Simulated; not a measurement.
# Al4MnGa2, r2SCAN: a self-consistent calculation at fixed positions

Program: an electronic-structure code (development build), plane waves with its own PAW datasets. The cell is a known structure type with other elements put in, at an estimated volume. It was generated, and needn't be a real material.

## Input

Lengths are in Å, energies in eV and positions fractional. Keys for the starting density, mixing and convergence are left out.

```yaml
crystal:
  lattice:
    - [0.0, 5.018367, 0.0]
    - [5.018367, 0.0, 0.0]
    - [2.509184, 2.509184, -4.756663]
  atoms:
    - { symbol: Al, position: [0.382, 0.361, 0.766] }
    - { symbol: Al, position: [0.639, 0.148, 0.234] }
    - { symbol: Al, position: [0.852, 0.873, 0.766] }
    - { symbol: Al, position: [0.127, 0.618, 0.234] }
    - { symbol: Mn, position: [0.25, 0.75, 0.5] }
    - { symbol: Ga, position: [0.75, 0.25, 0.5] }
    - { symbol: Ga, position: [0.0, 0.0, 0.0] }
kpoints:
  mp_grid: { grid: [4, 4, 4], shift: [0.0, 0.0, 0.0] }
magnetization:
  spin_polarized: false
scf:
  occupations: { method: fermi_dirac }
  lower_state_search: "off"
hamiltonian:
  pseudopotentials: { kind: paw }
  xc: r2scan
basis:
  ecutwfc: 500
```

## Result

- Free energy: -13633.4181 eV per cell, -1947.6312 eV per atom (its zero depends on the PAW datasets)
- Energy extrapolated to zero smearing: -13633.3255 eV per cell
- Valence electrons: 53
- k-points at the start of the run: 14
- Spin: not polarised

Electrons near each atom are the smooth valence density's integral over a sphere (radii in Å: Al 1.40, Mn 1.40, Ga 1.40). The spheres may overlap, only waves up to 11 Å⁻¹ are summed, and the values aren't ionic charges.

| Atom | Electrons |
|---|---|
| Al 1 | 2.66 |
| Al 2 | 2.66 |
| Al 3 | 2.66 |
| Al 4 | 2.66 |
| Mn 5 | 14.82 |
| Ga 6 | 12.96 |
| Ga 7 | 12.91 |

Long-wave Fourier components of the smooth valence density, as its integral over the cell times exp(-iG·r), in electrons:

| h k l | d, Å | Re | Im |
|---|---|---|---|
| 0 0 1 | 4.757 | -12.4 | 0.00 |
| 0 1 0 | 4.439 | 10.8 | 1.51 |
| 0 1 1 | 4.439 | 10.8 | -1.51 |
| 1 0 1 | 4.439 | 10.8 | 1.51 |
| 1 0 0 | 4.439 | 10.8 | -1.51 |
| 1 1 1 | 3.549 | -11.6 | 0.00 |
| 1 -1 0 | 3.549 | -11.6 | 0.00 |
| 1 1 2 | 2.844 | 27.8 | -1.50 |
| 1 1 0 | 2.844 | 27.8 | 1.50 |
| 1 -1 1 | 2.844 | 27.8 | 1.50 |
| 1 -1 -1 | 2.844 | 27.8 | -1.50 |
| 0 1 2 | 2.681 | 8.62 | 1.18 |
| 1 0 2 | 2.681 | 8.62 | -1.18 |
| 0 1 -1 | 2.681 | 8.62 | -1.18 |

This state isn't known to be the ground state.
